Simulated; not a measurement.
# Cl6Y2, BLYP: a self-consistent calculation at fixed positions

Program: an electronic-structure code (development build), plane waves with its own PAW datasets. The cell is a known structure type with other elements put in, then strained and with its atoms displaced. It was generated, and needn't be a real material.

## Input

Lengths are in Å, energies in eV and positions fractional. Keys for the starting density, mixing and convergence are left out.

```yaml
crystal:
  lattice:
    - [6.628441, -0.014241, -0.00869]
    - [-3.326553, 5.667951, -0.010875]
    - [-3.32641, 1.877725, 6.126302]
  atoms:
    - { symbol: Cl, position: [0.069139, 0.583227, 0.250863] }
    - { symbol: Cl, position: [0.407229, 0.23353, 0.244392] }
    - { symbol: Cl, position: [0.766625, 0.930092, 0.245191] }
    - { symbol: Cl, position: [0.934925, 0.417979, 0.755008] }
    - { symbol: Cl, position: [0.578311, 0.75798, 0.749721] }
    - { symbol: Cl, position: [0.23503, 0.071426, 0.747209] }
    - { symbol: "Y", position: [0.170731, 0.829399, 0.503392] }
    - { symbol: "Y", position: [0.836092, 0.163409, 0.500692] }
kpoints:
  mp_grid: { grid: [4, 4, 3], shift: [0.0, 0.0, 0.0] }
magnetization:
  spin_polarized: false
scf:
  occupations: { method: fermi_dirac }
  lower_state_search: "off"
hamiltonian:
  pseudopotentials: { kind: paw }
  xc: blyp
basis:
  ecutwfc: 420
```

## Result

- Free energy: -14248.6977 eV per cell, -1781.0872 eV per atom (its zero depends on the PAW datasets)
- Energy extrapolated to zero smearing: -14248.6977 eV per cell
- Valence electrons: 64
- k-points at the start of the run: 26
- Spin: not polarised

Electrons near each atom are the smooth valence density's integral over a sphere (radii in Å: Cl 1.28, Y 1.40). The spheres may overlap, only waves up to 11 Å⁻¹ are summed, and the values aren't ionic charges.

| Atom | Electrons |
|---|---|
| Cl 1 | 6.26 |
| Cl 2 | 6.24 |
| Cl 3 | 6.25 |
| Cl 4 | 6.25 |
| Cl 5 | 6.26 |
| Cl 6 | 6.26 |
| Y 7 | 8.85 |
| Y 8 | 8.81 |

Long-wave Fourier components of the smooth valence density, as its integral over the cell times exp(-iG·r), in electrons:

| h k l | d, Å | Re | Im |
|---|---|---|---|
| 0 0 1 | 6.127 | -16.8 | 0.20 |
| 1 -1 -1 | 5.471 | 9.67 | 0.02 |
| 1 0 0 | 5.445 | 9.84 | -0.78 |
| 0 1 0 | 5.418 | 9.37 | 0.20 |
| 1 -1 0 | 4.864 | -8.10 | 0.52 |
| 1 0 -1 | 4.861 | -8.55 | 0.56 |
| 0 1 1 | 4.808 | -8.51 | -0.62 |
| 1 -1 -2 | 3.584 | -5.58 | 0.63 |
| 0 1 -1 | 3.577 | -5.45 | -0.10 |
| 1 0 1 | 3.571 | -5.40 | 0.22 |
| 2 -1 -1 | 3.314 | -0.41 | -0.68 |
| 1 -2 -1 | 3.286 | -0.23 | -0.53 |
| 1 1 0 | 3.273 | -0.44 | -0.23 |
| 1 0 -2 | 3.098 | 4.47 | -0.06 |

This state isn't known to be the ground state.
